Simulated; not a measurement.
# Pt2Sn2Hf2, a composed functional: a self-consistent calculation at fixed positions

Program: an electronic-structure code (development build), plane waves with its own PAW datasets. The cell is strained, with displaced atoms. It was generated, and needn't be a real material.

## Input

Lengths are in Å, energies in eV and positions fractional. Keys for the starting density, mixing and convergence are left out.

```yaml
crystal:
  lattice:
    - [-6.26638, 3.233159, 3.266837]
    - [3.09196, 0.008192, 3.176184]
    - [3.096427, 3.155908, 0.003725]
  atoms:
    - { symbol: Pt, position: [0.24736, 0.730039, 0.786429] }
    - { symbol: Pt, position: [0.727593, 0.207829, 0.220591] }
    - { symbol: Sn, position: [0.017965, 0.986974, 0.035931] }
    - { symbol: Sn, position: [0.485894, 0.499852, 0.449834] }
    - { symbol: Hf, position: [0.120684, 0.408191, 0.372449] }
    - { symbol: Hf, position: [0.626334, 0.8279, 0.847761] }
kpoints:
  mp_grid: { grid: [3, 5, 5], shift: [0.5, 0.0, 0.5] }
magnetization:
  spin_polarized: false
scf:
  occupations: { method: fermi_dirac, width: 0.0305 }
  lower_state_search: "off"
hamiltonian:
  pseudopotentials: { kind: paw }
  xc: { exchange: r2scan, correlation: pbesol }
basis:
  ecutwfc: 500
```

## Result

- Free energy: -68686.8004 eV per cell, -11447.8001 eV per atom (its zero depends on the PAW datasets)
- Energy extrapolated to zero smearing: -68686.7937 eV per cell
- Valence electrons: 116
- k-points at the start of the run: 38
- Spin: not polarised

Electrons near each atom are the smooth valence density's integral over a sphere (radii in Å: Pt 1.40, Sn 1.40, Hf 1.40). The spheres may overlap, only waves up to 11 Å⁻¹ are summed, and the values aren't ionic charges.

| Atom | Electrons |
|---|---|
| Pt 1 | 17.14 |
| Pt 2 | 17.12 |
| Sn 3 | 12.60 |
| Sn 4 | 12.56 |
| Hf 5 | 24.34 |
| Hf 6 | 24.22 |

Long-wave Fourier components of the smooth valence density, as the integral over the cell of the density times exp(-iG·r), in electrons:

| h k l | d, Å | Re | Im |
|---|---|---|---|
| 1 0 0 | 7.399 | -1.47 | -2.09 |
| 0 1 0 | 3.817 | -5.64 | 7.84 |
| 0 0 1 | 3.800 | 3.24 | -3.39 |
| 1 -1 -1 | 3.751 | 2.97 | -7.68 |
| 2 0 0 | 3.700 | -5.65 | -43.6 |
| 0 1 1 | 3.639 | -10.7 | 33.7 |
| 1 0 -1 | 3.634 | -3.11 | 34.9 |
| 1 -1 0 | 3.627 | -5.23 | 39.2 |
| 1 1 0 | 3.197 | 3.99 | 4.87 |
| 1 0 1 | 3.173 | 2.18 | -1.96 |
| 2 -1 -1 | 3.113 | 5.97 | 1.76 |
| 1 1 1 | 2.930 | 15.7 | -9.63 |
| 2 0 -1 | 2.902 | -4.04 | 3.64 |
| 2 -1 0 | 2.888 | -5.75 | 3.10 |

This state isn't known to be the ground state.
